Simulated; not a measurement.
# K4Ni2O4, PBE +U: a self-consistent calculation at fixed positions

Program: an electronic-structure code (development build), plane waves with its own PAW datasets. The cell matches entry 1530497 of the Crystallography Open Database, at 1.034 times its volume per atom.

## Input

Lengths are in Å, energies in eV and positions fractional. Keys for the starting density, mixing and convergence are left out.

```yaml
crystal:
  lattice:
    - [-1.99856836, 1.99856836, 6.49120119]
    - [1.99856836, -1.99856836, 6.49120119]
    - [3.99713672, 3.99713672, -12.98240237]
  atoms:
    - { symbol: K, position: [0.6574, 0.6574, 0.0] }
    - { symbol: K, position: [0.6574, 0.6574, 0.5] }
    - { symbol: K, position: [0.3426, 0.3426, 0.0] }
    - { symbol: K, position: [0.3426, 0.3426, 0.5] }
    - { symbol: Ni, position: [0.0, 0.0, 0.0] }
    - { symbol: Ni, position: [0.0, 0.0, 0.5] }
    - { symbol: O, position: [0.8686, 0.8686, 0.0] }
    - { symbol: O, position: [0.8686, 0.8686, 0.5] }
    - { symbol: O, position: [0.1314, 0.1314, 0.0] }
    - { symbol: O, position: [0.1314, 0.1314, 0.5] }
kpoints:
  mp_grid: { grid: [5, 5, 3], shift: [0.5, 0.5, 0.5] }
magnetization:
  spin_polarized: true
scf:
  occupations: { method: fermi_dirac, width: 0.1276 }
hamiltonian:
  pseudopotentials: { kind: paw }
  xc: pbe
  hubbard:
    projectors: all-electron-ortho-atomic
    sites: [{ species: Ni, l: d, u_eff: 3.1 }]
basis:
  ecutwfc: 420
```

## Result

- Free energy: -20099.7069 eV per cell, -2009.9707 eV per atom (its zero depends on the PAW datasets)
- Energy extrapolated to zero smearing: -20099.7061 eV per cell
- Valence electrons: 96
- k-points at the start of the run: 38 (the crystal's symmetry wasn't imposed)
- Spin: collinear
- Total spin moment of the cell: about 0.0 μB

Electrons near each atom are the smooth valence density's integral over a sphere (radii in Å: K 1.40, Ni 1.38, O 0.95). The spheres may overlap, only waves up to 11 Å⁻¹ are summed, and the values aren't ionic charges. The spin moments are the program's own, from other spheres that don't overlap.

| Atom | Electrons | Spin moment, μB |
|---|---|---|
| K 1 | 7.86 | 0.00 |
| K 2 | 7.86 | 0.00 |
| K 3 | 7.86 | 0.00 |
| K 4 | 7.86 | 0.00 |
| Ni 5 | 18.51 | -1.28 |
| Ni 6 | 18.51 | 1.28 |
| O 7 | 5.63 | -0.27 |
| O 8 | 5.63 | 0.27 |
| O 9 | 5.63 | -0.27 |
| O 10 | 5.63 | 0.27 |

Long-wave Fourier components of the smooth valence density, as its integral over the cell times exp(-iG·r), in electrons:

| h k l | d, Å | Re | Im |
|---|---|---|---|
| 1 1 -2 | 6.491 | 19.5 | 0.00 |
| 1 0 0 | 3.820 | 30.3 | 0.00 |
| 0 1 0 | 3.820 | 30.3 | 0.00 |
| 0 1 -2 | 3.820 | 30.3 | 0.00 |
| 1 0 -2 | 3.820 | 30.3 | 0.00 |
| 2 2 -4 | 3.246 | -5.87 | 0.00 |
| 2 1 -2 | 2.936 | 32.2 | 0.00 |
| 1 2 -2 | 2.936 | 32.2 | 0.00 |
| 2 1 -4 | 2.936 | 32.2 | 0.00 |
| 1 2 -4 | 2.936 | 32.2 | 0.00 |
| 0 0 2 | 2.826 | 62.5 | 0.00 |
| 1 -1 0 | 2.826 | 62.5 | 0.00 |
| 1 1 0 | 2.591 | 16.5 | 0.00 |
| 2 0 -2 | 2.591 | 16.5 | 0.00 |

This state isn't known to be the ground state.
